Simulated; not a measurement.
# HK4P2, a composed functional: a self-consistent calculation at fixed positions

Program: an electronic-structure code (development build), plane waves with its own PAW datasets. The cell is a known structure type with other elements put in, at an estimated volume. It was generated, and needn't be a real material.

## Input

Lengths are in Å, energies in eV and positions fractional. Keys for the starting density, mixing and convergence are left out.

```yaml
crystal:
  lattice:
    - [2.800263, 4.850198, 0.0]
    - [-2.800263, 4.850198, 0.0]
    - [0.0, -3.233462, 8.478626]
  atoms:
    - { symbol: H, position: [0.0, 0.0, 0.0] }
    - { symbol: K, position: [0.37615, 0.37615, 0.12845] }
    - { symbol: K, position: [0.62385, 0.62385, 0.87155] }
    - { symbol: P, position: [0.07985, 0.07985, 0.23955] }
    - { symbol: P, position: [0.92015, 0.92015, 0.76045] }
    - { symbol: K, position: [0.20833, 0.20833, 0.62499] }
    - { symbol: K, position: [0.79167, 0.79167, 0.37501] }
kpoints:
  mp_grid: { grid: [4, 4, 2], shift: [0.0, 0.0, 0.0] }
magnetization:
  spin_polarized: false
scf:
  occupations: { method: fermi_dirac }
  lower_state_search: "off"
hamiltonian:
  pseudopotentials: { kind: paw }
  xc:
    exchange: { pbe: { weight: 1.0, kappa: 1.117, mu: 0.1432 } }
    correlation: lyp
basis:
  ecutwfc: 420
```

## Result

- Free energy: -7585.4645 eV per cell, -1083.6378 eV per atom (its zero depends on the PAW datasets)
- Energy extrapolated to zero smearing: -7585.3594 eV per cell
- Valence electrons: 47
- k-points at the start of the run: 14
- Spin: not polarised

Electrons near each atom are the smooth valence density's integral over a sphere (radii in Å: H 0.66, K 1.40, P 1.39). The spheres may overlap, only waves up to 11 Å⁻¹ are summed, and the values aren't ionic charges.

| Atom | Electrons |
|---|---|
| H 1 | 0.51 |
| K 2 | 7.83 |
| K 3 | 7.83 |
| P 4 | 4.19 |
| P 5 | 4.19 |
| K 6 | 7.84 |
| K 7 | 7.84 |

Long-wave Fourier components of the smooth valence density, as its integral over the cell times exp(-iG·r), in electrons:

| h k l | d, Å | Re | Im |
|---|---|---|---|
| 0 0 1 | 8.479 | 1.28 | 0.00 |
| 0 1 0 | 4.764 | 1.00 | 0.00 |
| 1 0 0 | 4.764 | 1.00 | 0.00 |
| 1 1 -1 | 4.764 | 1.00 | 0.00 |
| 0 1 -1 | 4.532 | -6.82 | 0.00 |
| 1 0 -1 | 4.532 | -6.82 | 0.00 |
| 1 1 0 | 4.532 | -6.82 | 0.00 |
| 0 0 2 | 4.239 | -6.47 | 0.00 |
| 0 1 1 | 3.857 | -7.75 | 0.00 |
| 1 0 1 | 3.857 | -7.75 | 0.00 |
| 1 1 -2 | 3.857 | -7.75 | 0.00 |
| 0 1 -2 | 3.510 | 16.2 | 0.00 |
| 1 0 -2 | 3.510 | 16.2 | 0.00 |
| 1 1 1 | 3.510 | 16.2 | 0.00 |

This state isn't known to be the ground state.
